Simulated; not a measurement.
# S2O4, r2SCAN: a self-consistent calculation at fixed positions

Program: an electronic-structure code (development build), plane waves with its own PAW datasets. The cell is strained, with displaced atoms. It was generated, and needn't be a real material.

## Input

Lengths are in Å, energies in eV and positions fractional. Keys for the starting density, mixing and convergence are left out.

```yaml
crystal:
  lattice:
    - [-6.103126, -0.104003, 0.092727]
    - [-0.097786, -2.932808, 3.118465]
    - [0.00399, 2.921922, 3.107933]
  atoms:
    - { symbol: S, position: [0.000278, 0.996987, 0.993051] }
    - { symbol: S, position: [0.487138, 0.498621, 0.521507] }
    - { symbol: O, position: [0.857758, 0.962338, 0.272887] }
    - { symbol: O, position: [0.160104, 0.273682, 0.975616] }
    - { symbol: O, position: [0.631313, 0.480377, 0.76549] }
    - { symbol: O, position: [0.351891, 0.770111, 0.46907] }
kpoints:
  mp_grid: { grid: [3, 4, 4], shift: [0.0, 0.5, 0.0] }
magnetization:
  spin_polarized: false
scf:
  occupations: { method: fermi_dirac }
  lower_state_search: "off"
hamiltonian:
  pseudopotentials: { kind: paw }
  xc: r2scan
basis:
  ecutwfc: 500
```

## Result

- Free energy: -4081.0433 eV per cell, -680.1739 eV per atom (its zero depends on the PAW datasets)
- Energy extrapolated to zero smearing: -4081.0433 eV per cell
- Valence electrons: 36
- k-points at the start of the run: 24
- Spin: not polarised

Electrons near each atom are the smooth valence density's integral over a sphere (radii in Å: S 1.32, O 0.95). The spheres may overlap, only waves up to 11 Å⁻¹ are summed, and the values aren't ionic charges.

| Atom | Electrons |
|---|---|
| S 1 | 6.92 |
| S 2 | 8.46 |
| O 3 | 5.80 |
| O 4 | 5.69 |
| O 5 | 6.03 |
| O 6 | 5.96 |

Long-wave Fourier components of the smooth valence density, as its integral over the cell times exp(-iG·r), in electrons:

| h k l | d, Å | Re | Im |
|---|---|---|---|
| 1 0 0 | 6.098 | -0.66 | -1.16 |
| 0 1 0 | 4.269 | -0.24 | 0.59 |
| 0 0 1 | 4.258 | -0.25 | 0.45 |
| 1 1 0 | 3.575 | 10.8 | -3.68 |
| 1 0 -1 | 3.498 | 10.4 | 5.30 |
| 1 0 1 | 3.484 | 10.4 | -5.55 |
| 1 -1 0 | 3.425 | 11.6 | 4.49 |
| 0 1 1 | 3.112 | 5.69 | -17.9 |
| 2 0 0 | 3.049 | 0.35 | 0.54 |
| 0 1 -1 | 2.926 | -0.69 | 0.29 |
| 1 1 1 | 2.807 | -0.57 | 0.86 |
| 1 -1 -1 | 2.739 | 0.52 | -0.91 |
| 1 1 -1 | 2.674 | -12.6 | -0.41 |
| 1 -1 1 | 2.603 | 11.9 | 0.50 |

This state isn't known to be the ground state.
